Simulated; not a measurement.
# BaY, PBE: a self-consistent calculation at fixed positions

Program: an electronic-structure code (development build), plane waves with its own PAW datasets. The cell is a known structure type with other elements put in, at an estimated volume. It was generated, and needn't be a real material.

## Input

Lengths are in Å, energies in eV and positions fractional. Keys for the starting density, mixing and convergence are left out.

```yaml
crystal:
  lattice:
    - [4.309037, 0.0, 0.0]
    - [0.0, 4.309037, 0.0]
    - [0.0, 0.0, 4.309037]
  atoms:
    - { symbol: Ba, position: [0.0, 0.0, 0.0] }
    - { symbol: "Y", position: [0.5, 0.5, 0.5] }
kpoints:
  mp_grid: { grid: [4, 4, 4], shift: [0.5, 0.5, 0.5] }
magnetization:
  spin_polarized: false
scf:
  occupations: { method: fermi_dirac, width: 0.1095 }
  lower_state_search: "off"
hamiltonian:
  pseudopotentials: { kind: paw }
  xc: pbe
basis:
  ecutwfc: 420
```

## Result

- Free energy: -9797.6236 eV per cell, -4898.8118 eV per atom (its zero depends on the PAW datasets)
- Energy extrapolated to zero smearing: -9797.5764 eV per cell
- Valence electrons: 21
- k-points at the start of the run: 4
- Spin: not polarised

Electrons near each atom are the smooth valence density's integral over a sphere (radii in Å: Ba 1.40, Y 1.40). The spheres may overlap, only waves up to 11 Å⁻¹ are summed, and the values aren't ionic charges.

| Atom | Electrons |
|---|---|
| Ba 1 | 7.42 |
| Y 2 | 8.77 |

Long-wave Fourier components of the smooth valence density, as its integral over the cell times exp(-iG·r), in electrons:

| h k l | d, Å | Re | Im |
|---|---|---|---|
| 0 0 1 | 4.309 | -1.60 | 0.00 |
| 0 1 0 | 4.309 | -1.60 | 0.00 |
| 1 0 0 | 4.309 | -1.60 | 0.00 |
| 0 1 1 | 3.047 | 8.69 | 0.00 |
| 0 1 -1 | 3.047 | 8.69 | 0.00 |
| 1 0 1 | 3.047 | 8.69 | 0.00 |
| 1 0 -1 | 3.047 | 8.69 | 0.00 |
| 1 1 0 | 3.047 | 8.69 | 0.00 |
| 1 -1 0 | 3.047 | 8.69 | 0.00 |
| 1 1 1 | 2.488 | -1.80 | 0.00 |
| 1 1 -1 | 2.488 | -1.80 | 0.00 |
| 1 -1 1 | 2.488 | -1.80 | 0.00 |
| 1 -1 -1 | 2.488 | -1.80 | 0.00 |
| 0 0 2 | 2.155 | 4.88 | 0.00 |

This state isn't known to be the ground state.
